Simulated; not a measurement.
# I2O4Sr2Bi2, PBE: a self-consistent calculation at fixed positions

Program: an electronic-structure code (development build), plane waves with its own PAW datasets. The cell matches entry 1533335 of the Crystallography Open Database, at 1.042 times its volume per atom.

## Input

Lengths are in Å, energies in eV and positions fractional. Keys for the starting density, mixing and convergence are left out.

```yaml
crystal:
  lattice:
    - [5.952739, 0.0, 0.0]
    - [2.976369, -6.859897, 0.0]
    - [0.0, 0.0, -5.814876]
  atoms:
    - { symbol: I, position: [0.7445, 0.511, 0.75] }
    - { symbol: I, position: [0.2555, 0.489, 0.25] }
    - { symbol: O, position: [0.247, 0.0, 0.0] }
    - { symbol: O, position: [0.753, 0.0, 0.5] }
    - { symbol: O, position: [0.753, 0.0, 0.0] }
    - { symbol: O, position: [0.247, 0.0, 0.5] }
    - { symbol: Sr, position: [0.405, 0.19, 0.75] }
    - { symbol: Sr, position: [0.595, 0.81, 0.25] }
    - { symbol: Bi, position: [0.0739, 0.8522, 0.75] }
    - { symbol: Bi, position: [0.9261, 0.1478, 0.25] }
kpoints:
  mp_grid: { grid: [4, 3, 3], shift: [0.5, 0.5, 0.5] }
magnetization:
  spin_polarized: false
scf:
  occupations: { method: gaussian, width: 0.1433 }
  lower_state_search: "off"
hamiltonian:
  pseudopotentials: { kind: paw }
  xc: pbe
basis:
  ecutwfc: 420
```

## Result

- Free energy: -49185.3147 eV per cell, -4918.5315 eV per atom (its zero depends on the PAW datasets)
- Energy extrapolated to zero smearing: -49185.3147 eV per cell
- Valence electrons: 108
- k-points at the start of the run: 12
- Spin: not polarised

Electrons near each atom are the smooth valence density's integral over a sphere (radii in Å: I 1.40, O 0.95, Sr 1.40, Bi 1.40). The spheres may overlap, only waves up to 11 Å⁻¹ are summed, and the values aren't ionic charges.

| Atom | Electrons |
|---|---|
| I 1 | 15.13 |
| I 2 | 15.13 |
| O 3 | 5.62 |
| O 4 | 5.62 |
| O 5 | 5.62 |
| O 6 | 5.62 |
| Sr 7 | 8.09 |
| Sr 8 | 8.09 |
| Bi 9 | 12.66 |
| Bi 10 | 12.66 |

Long-wave Fourier components of the smooth valence density, as its integral over the cell times exp(-iG·r), in electrons:

| h k l | d, Å | Re | Im |
|---|---|---|---|
| 0 1 0 | 6.860 | 14.2 | 0.00 |
| 1 0 0 | 5.461 | 8.14 | 0.00 |
| 1 1 0 | 5.461 | 8.14 | 0.00 |
| 0 1 1 | 4.436 | -6.59 | 0.00 |
| 0 1 -1 | 4.436 | 6.59 | 0.00 |
| 1 0 1 | 3.981 | -9.05 | 0.00 |
| 1 0 -1 | 3.981 | 9.05 | 0.00 |
| 1 1 1 | 3.981 | 9.05 | 0.00 |
| 1 1 -1 | 3.981 | -9.05 | 0.00 |
| 1 -1 0 | 3.627 | 8.36 | 0.00 |
| 1 2 0 | 3.627 | 8.36 | 0.00 |
| 0 2 0 | 3.430 | 29.0 | 0.00 |
| 1 2 1 | 3.077 | -45.9 | 0.00 |
| 1 2 -1 | 3.077 | 45.9 | 0.00 |

This state isn't known to be the ground state.
